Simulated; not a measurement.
# Ir2V2, r2SCAN with spin-orbit coupling: a self-consistent calculation at fixed positions

Program: an electronic-structure code (development build), plane waves with its own PAW datasets. The cell matches entry 2310206 of the Crystallography Open Database, at 1.035 times its volume per atom.

## Input

Lengths are in Å, energies in eV and positions fractional. Keys for the starting density, mixing and convergence are left out.

```yaml
crystal:
  lattice:
    - [2.928723, 3.416759, 0.0]
    - [2.928723, -3.416759, 0.0]
    - [0.0, 0.0, -2.828081]
  atoms:
    - { symbol: Ir, position: [0.22, 0.78, 0.5] }
    - { symbol: Ir, position: [0.78, 0.22, 0.5] }
    - { symbol: V, position: [0.28, 0.28, 0.0] }
    - { symbol: V, position: [0.72, 0.72, 0.0] }
kpoints:
  mp_grid: { grid: [4, 4, 6], shift: [0.5, 0.5, 0.0] }
magnetization:
  noncollinear: true
  spin_orbit: true
scf:
  occupations: { method: fermi_dirac }
hamiltonian:
  pseudopotentials: { kind: paw_fr }
  xc: r2scan
basis:
  ecutwfc: 500
```

## Result

- Free energy: -29682.4214 eV per cell, -7420.6054 eV per atom (its zero depends on the PAW datasets)
- Energy extrapolated to zero smearing: -29682.3658 eV per cell
- Valence electrons: 60
- k-points at the start of the run: 24
- Spin: spinor wavefunctions, with every site's spin moment under 0.01 μB

Electrons near each atom are the smooth valence density's integral over a sphere (radii in Å: Ir 1.40, V 1.40). The spheres may overlap, only waves up to 11 Å⁻¹ are summed, and the values aren't ionic charges.

| Atom | Electrons |
|---|---|
| Ir 1 | 16.15 |
| Ir 2 | 16.15 |
| V 3 | 12.46 |
| V 4 | 12.46 |

Long-wave Fourier components of the smooth valence density, as its integral over the cell times exp(-iG·r), in electrons:

| h k l | d, Å | Re | Im |
|---|---|---|---|
| 0 1 0 | 4.447 | 1.01 | 0.00 |
| 1 0 0 | 4.447 | 1.01 | 0.00 |
| 1 -1 0 | 3.417 | -2.53 | 0.00 |
| 1 1 0 | 2.929 | 4.31 | 0.00 |
| 0 0 1 | 2.828 | -2.83 | 0.00 |
| 0 1 1 | 2.386 | -5.39 | 0.00 |
| 0 1 -1 | 2.386 | -5.39 | 0.00 |
| 1 0 1 | 2.386 | -5.39 | 0.00 |
| 1 0 -1 | 2.386 | -5.39 | 0.00 |
| 0 2 0 | 2.224 | -24.3 | 0.00 |
| 2 0 0 | 2.224 | -24.3 | 0.00 |
| 1 -1 1 | 2.179 | 24.6 | 0.00 |
| 1 -1 -1 | 2.179 | 24.6 | 0.00 |
| 2 -1 0 | 2.123 | -9.00 | 0.00 |

A later search on this cell and these settings reached a lower state, so the state above isn't the ground state.
